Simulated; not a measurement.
# Hg2Lu2, HSE06: a self-consistent calculation at fixed positions

Program: an electronic-structure code (development build), plane waves with its own PAW datasets. The cell is a known structure type with other elements put in, at an estimated volume, with no exact symmetry. It was generated, and needn't be a real material.

## Input

Lengths are in Å, energies in eV and positions fractional. Keys for the starting density, mixing and convergence are left out.

```yaml
crystal:
  lattice:
    - [6.95854963, 0.08152228, -0.09580556]
    - [0.04076163, 3.42389027, -0.02727923]
    - [-0.04790328, -0.02727923, 3.47188055]
  atoms:
    - { symbol: Hg, position: [0.003432, 0.98721, 0.973227] }
    - { symbol: Hg, position: [0.499451, 0.998622, 0.991504] }
    - { symbol: Lu, position: [0.27744, 0.449178, 0.546658] }
    - { symbol: Lu, position: [0.756315, 0.484792, 0.49641] }
kpoints:
  mp_grid: { grid: [2, 4, 3], shift: [0, 0, 0] }
magnetization:
  spin_polarized: false
scf:
  occupations: { method: fermi_dirac }
hamiltonian:
  pseudopotentials: { kind: paw }
  xc: hse06
basis:
  ecutwfc: 420
```

## Result

The hybrid ran on the mesh above. Its free energy and density were then corrected to a 3×5×5 mesh, by adding the change that a PBE run showed between the two meshes.

- Free energy: -57098.7901 eV per cell, -14274.6975 eV per atom (its zero depends on the PAW datasets)
- Valence electrons: 90
- k-points at the start of the run: 14
- Spin: not polarised

Electrons near each atom are the smooth valence density's integral over a sphere (radii in Å: Hg 1.40, Lu 1.40). The spheres may overlap, only waves up to 11 Å⁻¹ are summed, and the values aren't ionic charges.

| Atom | Electrons |
|---|---|
| Hg 1 | 18.85 |
| Hg 2 | 18.98 |
| Lu 3 | 23.01 |
| Lu 4 | 22.94 |

Long-wave Fourier components of the smooth valence density, as its integral over the cell times exp(-iG·r), in electrons:

| h k l | d, Å | Re | Im |
|---|---|---|---|
| 1 0 0 | 6.955 | -3.03 | -0.14 |
| 2 0 0 | 3.478 | -7.98 | 7.28 |
| 0 0 1 | 3.471 | -8.60 | 8.07 |
| 0 1 0 | 3.423 | -8.14 | -6.33 |
| 1 0 -1 | 3.140 | -3.44 | -1.89 |
| 1 1 0 | 3.100 | -1.59 | 0.45 |
| 1 0 1 | 3.072 | 7.40 | -0.71 |
| 1 -1 0 | 3.043 | 5.78 | -3.13 |
| 2 0 -1 | 2.491 | 50.7 | -4.98 |
| 2 1 0 | 2.468 | 50.7 | 0.41 |
| 0 1 -1 | 2.456 | 47.6 | 8.33 |
| 2 0 1 | 2.424 | 46.8 | -7.80 |
| 0 1 1 | 2.419 | 49.3 | 5.23 |
| 2 -1 0 | 2.412 | 46.2 | -12.9 |

This state isn't known to be the ground state.
